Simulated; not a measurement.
# PtEu2Si4In6, PBE: a self-consistent calculation at fixed positions

Program: an electronic-structure code (development build), plane waves with its own PAW datasets. The cell is a known structure type with other elements put in, then strained and with its atoms displaced. It was generated, and needn't be a real material.

## Input

Lengths are in Å, energies in eV and positions fractional. Keys for the starting density, mixing and convergence are left out.

```yaml
crystal:
  lattice:
    - [4.646093, -0.010241, 0.000475]
    - [-2.331915, 4.027795, 0.001705]
    - [-2.324061, 1.355185, 19.062141]
  atoms:
    - { symbol: Pt, position: [0.998586, 0.002805, 0.001722] }
    - { symbol: Eu, position: [0.434769, 0.568739, 0.299598] }
    - { symbol: Eu, position: [0.574578, 0.448745, 0.699694] }
    - { symbol: Si, position: [0.133244, 0.84737, 0.404972] }
    - { symbol: Si, position: [0.871802, 0.137888, 0.592329] }
    - { symbol: In, position: [0.673901, 0.319319, 0.049485] }
    - { symbol: In, position: [0.331993, 0.687282, 0.954335] }
    - { symbol: In, position: [0.810779, 0.175424, 0.445162] }
    - { symbol: In, position: [0.186269, 0.823575, 0.554942] }
    - { symbol: Si, position: [0.735945, 0.269476, 0.198528] }
    - { symbol: Si, position: [0.252574, 0.71957, 0.800847] }
    - { symbol: In, position: [0.050476, 0.949719, 0.153697] }
    - { symbol: In, position: [0.946223, 0.036696, 0.851078] }
kpoints:
  mp_grid: { grid: [5, 5, 1], shift: [0.0, 0.0, 0.0] }
magnetization:
  spin_polarized: false
scf:
  occupations: { method: fermi_dirac }
  lower_state_search: "off"
hamiltonian:
  pseudopotentials: { kind: paw }
  xc: pbe
basis:
  ecutwfc: 420
```

## Result

- Free energy: -66175.3602 eV per cell, -5090.4123 eV per atom (its zero depends on the PAW datasets)
- Energy extrapolated to zero smearing: -66174.3976 eV per cell
- Valence electrons: 146
- k-points at the start of the run: 13
- Spin: not polarised

Electrons near each atom are the smooth valence density's integral over a sphere (radii in Å: Pt 1.40, Eu 1.40, Si 1.40, In 1.40). The spheres may overlap, only waves up to 11 Å⁻¹ are summed, and the values aren't ionic charges.

| Atom | Electrons |
|---|---|
| Pt 1 | 16.98 |
| Eu 2 | 14.63 |
| Eu 3 | 14.62 |
| Si 4 | 3.11 |
| Si 5 | 3.13 |
| In 6 | 11.44 |
| In 7 | 11.43 |
| In 8 | 11.43 |
| In 9 | 11.43 |
| Si 10 | 3.11 |
| Si 11 | 3.08 |
| In 12 | 11.41 |
| In 13 | 11.39 |

Long-wave Fourier components of the smooth valence density, as its integral over the cell times exp(-iG·r), in electrons:

| h k l | d, Å | Re | Im |
|---|---|---|---|
| 0 0 1 | 19.062 | 18.7 | -0.77 |
| 0 0 2 | 9.531 | 19.6 | -0.71 |
| 0 0 3 | 6.354 | 16.6 | 0.11 |
| 0 0 4 | 4.765 | 15.9 | -0.08 |
| 1 -1 -1 | 4.021 | 12.0 | -0.56 |
| 0 1 0 | 4.013 | 12.1 | 2.03 |
| 1 0 0 | 4.006 | 10.5 | 1.12 |
| 1 -1 0 | 3.991 | 16.9 | 0.22 |
| 0 1 1 | 3.984 | 13.1 | -0.60 |
| 1 0 -1 | 3.976 | 14.5 | -0.01 |
| 1 -1 -2 | 3.880 | 13.4 | 0.83 |
| 0 1 -1 | 3.871 | 13.5 | 0.33 |
| 1 0 1 | 3.867 | 11.0 | 0.31 |
| 0 0 5 | 3.812 | 2.16 | -0.92 |

This state isn't known to be the ground state.
